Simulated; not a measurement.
# Y4F4S4, r2SCAN: a self-consistent calculation at fixed positions

Program: an electronic-structure code (development build), plane waves with its own PAW datasets. The cell is a slab in vacuum. It was generated, and needn't be a real material.

## Input

Lengths are in Å, energies in eV and positions fractional. Keys for the starting density, mixing and convergence are left out.

```yaml
crystal:
  lattice:
    - [4.041677, 0.0, 0.0]
    - [0.314739, 16.487615, 0.0]
    - [0.0, 0.0, 19.46724806]
  atoms:
    - { symbol: "Y", position: [0.556638, 0.266539, 0.43806793] }
    - { symbol: "Y", position: [0.062238, 0.756614, 0.49156508] }
    - { symbol: F, position: [0.613292, 0.747025, 0.44328194] }
    - { symbol: F, position: [0.108945, 0.256258, 0.50391139] }
    - { symbol: S, position: [0.584048, 0.073357, 0.44298412] }
    - { symbol: S, position: [0.022353, 0.564893, 0.49140633] }
    - { symbol: S, position: [0.599802, 0.423148, 0.4366308] }
    - { symbol: S, position: [0.112712, 0.91908, 0.51029421] }
    - { symbol: F, position: [0.544643, 0.235221, 0.56336921] }
    - { symbol: F, position: [0.516219, 0.746875, 0.5571374] }
    - { symbol: "Y", position: [0.619124, 0.997631, 0.54387023] }
    - { symbol: "Y", position: [0.61088, 0.502504, 0.55252185] }
kpoints:
  mp_grid: { grid: [5, 2, 1], shift: [0.0, 0.5, 0.0] }
magnetization:
  spin_polarized: false
scf:
  occupations: { method: fermi_dirac, width: 0.1072 }
  lower_state_search: "off"
hamiltonian:
  pseudopotentials: { kind: paw }
  xc: r2scan
efield:
  axis: 3
  dipole_correction: true
basis:
  ecutwfc: 500
```

## Result

- Free energy: -22313.5401 eV per cell, -1859.4617 eV per atom (its zero depends on the PAW datasets)
- Energy extrapolated to zero smearing: -22313.5088 eV per cell
- Valence electrons: 96
- k-points at the start of the run: 5
- Spin: not polarised

Electrons near each atom are the smooth valence density's integral over a sphere (radii in Å: Y 1.40, F 0.96, S 1.32). The spheres may overlap, only waves up to 11 Å⁻¹ are summed, and the values aren't ionic charges.

| Atom | Electrons |
|---|---|
| Y 1 | 8.67 |
| Y 2 | 8.73 |
| F 3 | 6.77 |
| F 4 | 6.66 |
| S 5 | 5.32 |
| S 6 | 5.40 |
| S 7 | 5.31 |
| S 8 | 5.51 |
| F 9 | 6.64 |
| F 10 | 6.73 |
| Y 11 | 9.13 |
| Y 12 | 8.98 |

Long-wave Fourier components of the smooth valence density, as its integral over the cell times exp(-iG·r), in electrons:

| h k l | d, Å | Re | Im |
|---|---|---|---|
| 0 0 1 | 19.467 | -90.5 | 0.23 |
| 0 1 0 | 16.488 | -0.66 | 0.13 |
| 0 1 1 | 12.582 | -2.04 | 0.08 |
| 0 1 -1 | 12.582 | 2.80 | -1.72 |
| 0 0 2 | 9.734 | 75.1 | -0.89 |
| 0 1 2 | 8.382 | 4.37 | 0.88 |
| 0 1 -2 | 8.382 | -3.68 | 4.25 |
| 0 2 0 | 8.244 | -14.0 | 2.23 |
| 0 2 1 | 7.591 | 14.2 | 1.32 |
| 0 2 -1 | 7.591 | 12.3 | -5.52 |
| 0 0 3 | 6.489 | -53.9 | 2.13 |
| 0 2 2 | 6.291 | -12.8 | -4.66 |
| 0 2 -2 | 6.291 | -9.60 | 8.15 |
| 0 1 3 | 6.038 | -5.57 | -2.37 |

This state isn't known to be the ground state.
